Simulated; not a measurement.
# LiCs2F6Ga, a composed functional: a self-consistent calculation at fixed positions

Program: an electronic-structure code (development build), plane waves with its own PAW datasets. The cell is strained, with displaced atoms. It was generated, and needn't be a real material.

## Input

Lengths are in Å, energies in eV and positions fractional. Keys for the starting density, mixing and convergence are left out.

```yaml
crystal:
  lattice:
    - [3.24784, 5.47558, 0.007717]
    - [-3.027837, 5.348561, 0.005383]
    - [0.0019, 0.006156, 5.31323]
  atoms:
    - { symbol: Li, position: [0.018079, 0.033614, 0.490058] }
    - { symbol: Cs, position: [0.334073, 0.356951, 0.21683] }
    - { symbol: Cs, position: [0.666053, 0.632116, 0.694331] }
    - { symbol: F, position: [0.161252, 0.119437, 0.739528] }
    - { symbol: F, position: [0.732114, 0.110743, 0.746038] }
    - { symbol: F, position: [0.116859, 0.727796, 0.708872] }
    - { symbol: F, position: [0.294516, 0.857642, 0.282794] }
    - { symbol: F, position: [0.879183, 0.862719, 0.214799] }
    - { symbol: F, position: [0.844921, 0.242033, 0.267177] }
    - { symbol: Ga, position: [0.980489, 0.01754, 0.020182] }
kpoints:
  mp_grid: { grid: [3, 4, 4], shift: [0.5, 0.5, 0.5] }
magnetization:
  spin_polarized: false
scf:
  occupations: { method: fermi_dirac }
  lower_state_search: "off"
hamiltonian:
  pseudopotentials: { kind: paw }
  xc: { exchange: { slater: 0.37, b88: 0.63 }, correlation: lda }
basis:
  ecutwfc: 420
```

## Result

- Free energy: -20183.9685 eV per cell, -2018.3969 eV per atom (its zero depends on the PAW datasets)
- Energy extrapolated to zero smearing: -20183.9685 eV per cell
- Valence electrons: 76
- k-points at the start of the run: 24
- Spin: not polarised

Electrons near each atom are the smooth valence density's integral over a sphere (radii in Å: Li 1.40, Cs 1.40, F 0.96, Ga 1.40). The spheres may overlap, only waves up to 11 Å⁻¹ are summed, and the values aren't ionic charges.

| Atom | Electrons |
|---|---|
| Li 1 | 4.68 |
| Cs 2 | 6.71 |
| Cs 3 | 6.70 |
| F 4 | 6.68 |
| F 5 | 6.69 |
| F 6 | 6.67 |
| F 7 | 6.69 |
| F 8 | 6.79 |
| F 9 | 6.80 |
| Ga 10 | 12.99 |

Long-wave Fourier components of the smooth valence density, as its integral over the cell times exp(-iG·r), in electrons:

| h k l | d, Å | Re | Im |
|---|---|---|---|
| 1 0 0 | 5.524 | 21.5 | 1.15 |
| 1 1 0 | 5.409 | 24.5 | 1.59 |
| 0 1 0 | 5.333 | 23.1 | -0.48 |
| 0 0 1 | 5.313 | 4.76 | -1.52 |
| 1 0 1 | 3.833 | 6.73 | 1.80 |
| 1 0 -1 | 3.826 | 8.32 | 2.53 |
| 1 1 1 | 3.795 | 7.43 | 0.92 |
| 1 1 -1 | 3.786 | 3.88 | 8.61 |
| 0 1 1 | 3.765 | 6.82 | -4.07 |
| 0 1 -1 | 3.763 | 9.15 | -1.81 |
| 2 1 0 | 3.182 | 8.26 | 6.99 |
| 1 -1 0 | 3.136 | 10.1 | 1.47 |
| 1 2 0 | 3.073 | 10.8 | -2.50 |
| 2 0 0 | 2.762 | -5.47 | 3.50 |

This state isn't known to be the ground state.
